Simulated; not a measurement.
# Bi2V2O8, r2SCAN: a self-consistent calculation at fixed positions

Program: an electronic-structure code (development build), plane waves with its own PAW datasets. The cell matches entry 9013436 of the Crystallography Open Database, at 1.016 times its volume per atom.

## Input

Lengths are in Å, energies in eV and positions fractional. Keys for the starting density, mixing and convergence are left out.

```yaml
crystal:
  lattice:
    - [-2.63841701, 2.55524714, 5.88355997]
    - [2.63841701, -2.55524714, 5.88355997]
    - [2.60327538, 2.55524714, -5.88355997]
  atoms:
    - { symbol: Bi, position: [0.8863, 0.6363, 0.25] }
    - { symbol: Bi, position: [0.1137, 0.3637, 0.75] }
    - { symbol: V, position: [0.389, 0.139, 0.25] }
    - { symbol: V, position: [0.611, 0.861, 0.75] }
    - { symbol: O, position: [0.7201, 0.3617, 0.6612] }
    - { symbol: O, position: [0.2005, 0.0589, 0.8388] }
    - { symbol: O, position: [0.2799, 0.6383, 0.3388] }
    - { symbol: O, position: [0.7995, 0.9411, 0.1612] }
    - { symbol: O, position: [0.8287, 0.7108, 0.6433] }
    - { symbol: O, position: [0.5675, 0.1854, 0.8567] }
    - { symbol: O, position: [0.1713, 0.2892, 0.3567] }
    - { symbol: O, position: [0.4325, 0.8146, 0.1433] }
kpoints:
  mp_grid: { grid: [4, 4, 5], shift: [0.0, 0.5, 0.5] }
magnetization:
  spin_polarized: false
scf:
  occupations: { method: fermi_dirac, width: 0.0352 }
  lower_state_search: "off"
hamiltonian:
  pseudopotentials: { kind: paw }
  xc: r2scan
basis:
  ecutwfc: 500
```

## Result

- Free energy: -35209.0349 eV per cell, -2934.0862 eV per atom (its zero depends on the PAW datasets)
- Energy extrapolated to zero smearing: -35209.0349 eV per cell
- Valence electrons: 104
- k-points at the start of the run: 40
- Spin: not polarised

Electrons near each atom are the smooth valence density's integral over a sphere (radii in Å: Bi 1.40, V 1.40, O 0.95). The spheres may overlap, only waves up to 11 Å⁻¹ are summed, and the values aren't ionic charges.

| Atom | Electrons |
|---|---|
| Bi 1 | 12.49 |
| Bi 2 | 12.49 |
| V 3 | 14.22 |
| V 4 | 14.22 |
| O 5 | 5.77 |
| O 6 | 5.77 |
| O 7 | 5.77 |
| O 8 | 5.77 |
| O 9 | 5.66 |
| O 10 | 5.66 |
| O 11 | 5.66 |
| O 12 | 5.66 |

Long-wave Fourier components of the smooth valence density, as its integral over the cell times exp(-iG·r), in electrons:

| h k l | d, Å | Re | Im |
|---|---|---|---|
| 1 1 -1 | 5.884 | -9.04 | 0.00 |
| 0 1 0 | 4.788 | 3.68 | 0.00 |
| 1 0 -1 | 4.788 | 3.68 | 0.00 |
| 0 1 -1 | 4.688 | 2.74 | 0.00 |
| 1 0 0 | 4.688 | -2.74 | 0.00 |
| 1 2 -1 | 3.140 | -7.30 | 0.00 |
| 2 1 -2 | 3.140 | -7.30 | 0.00 |
| 0 2 -1 | 3.115 | 31.7 | 0.00 |
| 2 0 -1 | 3.115 | -31.7 | 0.00 |
| 1 2 -2 | 3.111 | 10.8 | 0.00 |
| 2 1 -1 | 3.111 | -10.8 | 0.00 |
| 1 1 0 | 3.099 | -33.6 | 0.00 |
| 1 1 -2 | 3.099 | 33.6 | 0.00 |
| 2 2 -2 | 2.942 | -15.5 | 0.00 |

This state isn't known to be the ground state.
